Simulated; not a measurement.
# OH2, PBE: a self-consistent calculation at fixed positions

Program: an electronic-structure code (development build), plane waves with its own PAW datasets. The system is an isolated atom, molecule or cluster in a periodic box.

## Input

Lengths are in Å, energies in eV and positions fractional. Keys for the starting density, mixing and convergence are left out.

```yaml
crystal:
  lattice:
    - [9.128, 0.0, 0.0]
    - [0.0, 10.05771, 0.0]
    - [0.0, 0.0, 8.799066]
  atoms:
    - { symbol: O, position: [0.46912975, 0.506506623, 0.513332853] }
    - { symbol: H, position: [0.523717246, 0.425764548, 0.50575254] }
    - { symbol: H, position: [0.53087025, 0.574235452, 0.486667147] }
kpoints:
  mp_grid: { grid: [1, 1, 1], shift: [0.0, 0.0, 0.0] }
magnetization:
  spin_polarized: false
scf:
  occupations: { method: cold, width: 0.016 }
  lower_state_search: "off"
hamiltonian:
  pseudopotentials: { kind: paw }
  xc: pbe
basis:
  ecutwfc: 420
```

## Result

- Free energy: -599.1361 eV per cell, -199.7120 eV per atom (its zero depends on the PAW datasets)
- Energy extrapolated to zero smearing: -599.1361 eV per cell
- Valence electrons: 8
- k-points at the start of the run: 1
- Spin: not polarised

Electrons near each atom are the smooth valence density's integral over a sphere (radii in Å: O 0.95, H 0.66). The spheres may overlap, only waves up to 11 Å⁻¹ are summed, and the values aren't ionic charges.

| Atom | Electrons |
|---|---|
| O 1 | 6.02 |
| H 2 | 1.08 |
| H 3 | 1.20 |

Long-wave Fourier components of the smooth valence density, as its integral over the cell times exp(-iG·r), in electrons:

| h k l | d, Å | Re | Im |
|---|---|---|---|
| 0 1 0 | 10.058 | -7.60 | 0.26 |
| 1 0 0 | 9.128 | -7.52 | -1.01 |
| 0 0 1 | 8.799 | -7.58 | 0.50 |
| 1 1 0 | 6.759 | 7.19 | 0.75 |
| 1 -1 0 | 6.759 | 7.12 | 1.24 |
| 0 1 1 | 6.622 | 7.22 | -0.73 |
| 0 1 -1 | 6.622 | 7.21 | 0.24 |
| 1 0 1 | 6.335 | 7.23 | 0.48 |
| 1 0 -1 | 6.335 | 7.05 | 1.43 |
| 1 1 1 | 5.360 | -6.92 | -0.24 |
| 1 1 -1 | 5.360 | -6.74 | -1.18 |
| 1 -1 1 | 5.360 | -6.84 | -0.72 |
| 1 -1 -1 | 5.360 | -6.67 | -1.62 |
| 0 2 0 | 5.029 | 6.56 | -0.47 |

This state isn't known to be the ground state.
